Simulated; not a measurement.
# F6RbTl2Ta, revPBE: a self-consistent calculation at fixed positions

Program: an electronic-structure code (development build), plane waves with its own PAW datasets. The cell is a known structure type with other elements put in, then strained and with its atoms displaced. It was generated, and needn't be a real material.

## Input

Lengths are in Å, energies in eV and positions fractional. Keys for the starting density, mixing and convergence are left out.

```yaml
crystal:
  lattice:
    - [0.067646, 4.29228, 4.258856]
    - [4.554778, -0.057381, 4.383883]
    - [4.542318, 4.404848, -0.044921]
  atoms:
    - { symbol: F, position: [0.776658, 0.231953, 0.219799] }
    - { symbol: F, position: [0.223179, 0.767667, 0.226217] }
    - { symbol: F, position: [0.226916, 0.775904, 0.77335] }
    - { symbol: F, position: [0.767457, 0.231211, 0.772] }
    - { symbol: F, position: [0.234038, 0.22642, 0.770606] }
    - { symbol: F, position: [0.774741, 0.767429, 0.224731] }
    - { symbol: Rb, position: [0.50033, 0.498081, 0.503317] }
    - { symbol: Tl, position: [0.248597, 0.254093, 0.249583] }
    - { symbol: Tl, position: [0.746749, 0.746624, 0.748481] }
    - { symbol: Ta, position: [0.000359, 0.002405, 0.997539] }
kpoints:
  mp_grid: { grid: [4, 4, 4], shift: [0.5, 0.0, 0.5] }
magnetization:
  spin_polarized: false
scf:
  occupations: { method: fermi_dirac, width: 0.0183 }
  lower_state_search: "off"
hamiltonian:
  pseudopotentials: { kind: paw }
  xc: revpbe
basis:
  ecutwfc: 420
```

## Result

- Free energy: -40986.3008 eV per cell, -4098.6301 eV per atom (its zero depends on the PAW datasets)
- Energy extrapolated to zero smearing: -40986.2912 eV per cell
- Valence electrons: 90
- k-points at the start of the run: 32
- Spin: not polarised

Electrons near each atom are the smooth valence density's integral over a sphere (radii in Å: F 0.96, Rb 1.40, Tl 1.40, Ta 1.40). The spheres may overlap, only waves up to 11 Å⁻¹ are summed, and the values aren't ionic charges.

| Atom | Electrons |
|---|---|
| F 1 | 6.72 |
| F 2 | 6.75 |
| F 3 | 6.73 |
| F 4 | 6.75 |
| F 5 | 6.75 |
| F 6 | 6.75 |
| Rb 7 | 7.70 |
| Tl 8 | 11.16 |
| Tl 9 | 11.16 |
| Ta 10 | 11.62 |

Long-wave Fourier components of the smooth valence density, as its integral over the cell times exp(-iG·r), in electrons:

| h k l | d, Å | Re | Im |
|---|---|---|---|
| 0 1 0 | 5.169 | 7.52 | -0.23 |
| 0 0 1 | 5.149 | 8.87 | 0.36 |
| 1 1 1 | 5.075 | 9.24 | 0.14 |
| 1 0 0 | 4.973 | 8.31 | -0.02 |
| 0 1 1 | 4.514 | 9.47 | 0.46 |
| 1 0 1 | 4.375 | 9.38 | -0.86 |
| 1 1 0 | 4.341 | 9.28 | -0.26 |
| 1 1 2 | 3.162 | 15.8 | -0.01 |
| 1 2 1 | 3.158 | 15.4 | 0.74 |
| 0 1 -1 | 3.143 | 15.4 | -0.73 |
| 1 -1 0 | 3.121 | 15.2 | -0.69 |
| 1 0 -1 | 3.100 | 15.2 | 1.15 |
| 2 1 1 | 3.023 | 14.5 | -0.39 |
| 0 2 1 | 2.719 | 0.29 | 0.11 |

This state isn't known to be the ground state.
